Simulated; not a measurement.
# O8W2Co2, PBE: a self-consistent calculation at fixed positions

Program: an electronic-structure code (development build), plane waves with its own PAW datasets. The cell is a slab in vacuum. It was generated, and needn't be a real material.

## Input

Lengths are in Å, energies in eV and positions fractional. Keys for the starting density, mixing and convergence are left out.

```yaml
crystal:
  lattice:
    - [7.807256, 0.0, 0.0]
    - [-0.058068, -4.807214, 0.0]
    - [0.0, 0.0, 12.816009]
  atoms:
    - { symbol: O, position: [0.661536, 0.246255, 0.227289] }
    - { symbol: O, position: [0.55351, 0.754912, 0.11844] }
    - { symbol: O, position: [0.904506, 0.714707, 0.192146] }
    - { symbol: O, position: [0.038325, 0.291197, 0.278563] }
    - { symbol: W, position: [0.470542, 0.986381, 0.214472] }
    - { symbol: W, position: [0.057198, 0.031176, 0.176626] }
    - { symbol: O, position: [0.314343, 0.204913, 0.161152] }
    - { symbol: O, position: [0.170048, 0.741362, 0.023409] }
    - { symbol: O, position: [0.240293, 0.748465, 0.259217] }
    - { symbol: O, position: [0.967364, 0.233638, 0.062622] }
    - { symbol: Co, position: [0.761207, 0.452533, 0.070956] }
    - { symbol: Co, position: [0.351749, 0.468597, 0.025106] }
kpoints:
  mp_grid: { grid: [3, 4, 1], shift: [0.0, 0.0, 0.0] }
magnetization:
  spin_polarized: false
scf:
  occupations: { method: fermi_dirac }
  lower_state_search: "off"
hamiltonian:
  pseudopotentials: { kind: paw }
  xc: pbe
basis:
  ecutwfc: 420
```

## Result

- Free energy: -35548.3492 eV per cell, -2962.3624 eV per atom (its zero depends on the PAW datasets)
- Energy extrapolated to zero smearing: -35548.0076 eV per cell
- Valence electrons: 110
- k-points at the start of the run: 7
- Spin: not polarised

Electrons near each atom are the smooth valence density's integral over a sphere (radii in Å: O 0.95, W 1.40, Co 1.39). The spheres may overlap, only waves up to 11 Å⁻¹ are summed, and the values aren't ionic charges.

| Atom | Electrons |
|---|---|
| O 1 | 5.52 |
| O 2 | 5.68 |
| O 3 | 5.52 |
| O 4 | 5.55 |
| W 5 | 13.21 |
| W 6 | 12.86 |
| O 7 | 5.80 |
| O 8 | 5.38 |
| O 9 | 5.47 |
| O 10 | 5.63 |
| Co 11 | 16.04 |
| Co 12 | 16.05 |

Long-wave Fourier components of the smooth valence density, as its integral over the cell times exp(-iG·r), in electrons:

| h k l | d, Å | Re | Im |
|---|---|---|---|
| 0 0 1 | 12.816 | 60.5 | -70.0 |
| 1 0 0 | 7.807 | -0.12 | -9.82 |
| 1 0 1 | 6.667 | -6.59 | -5.51 |
| 1 0 -1 | 6.667 | 0.76 | -1.57 |
| 0 0 2 | 6.408 | -6.15 | -50.4 |
| 1 0 2 | 4.953 | 1.80 | 1.34 |
| 1 0 -2 | 4.953 | -8.77 | -0.82 |
| 0 1 0 | 4.807 | -8.92 | -7.91 |
| 0 1 1 | 4.501 | -24.2 | -13.0 |
| 0 1 -1 | 4.501 | -13.6 | 5.16 |
| 0 0 3 | 4.272 | -4.39 | -6.05 |
| 1 -1 0 | 4.116 | -2.34 | -4.03 |
| 1 1 0 | 4.072 | 10.6 | -12.5 |
| 1 -1 1 | 3.918 | -0.32 | 3.86 |

This state isn't known to be the ground state.
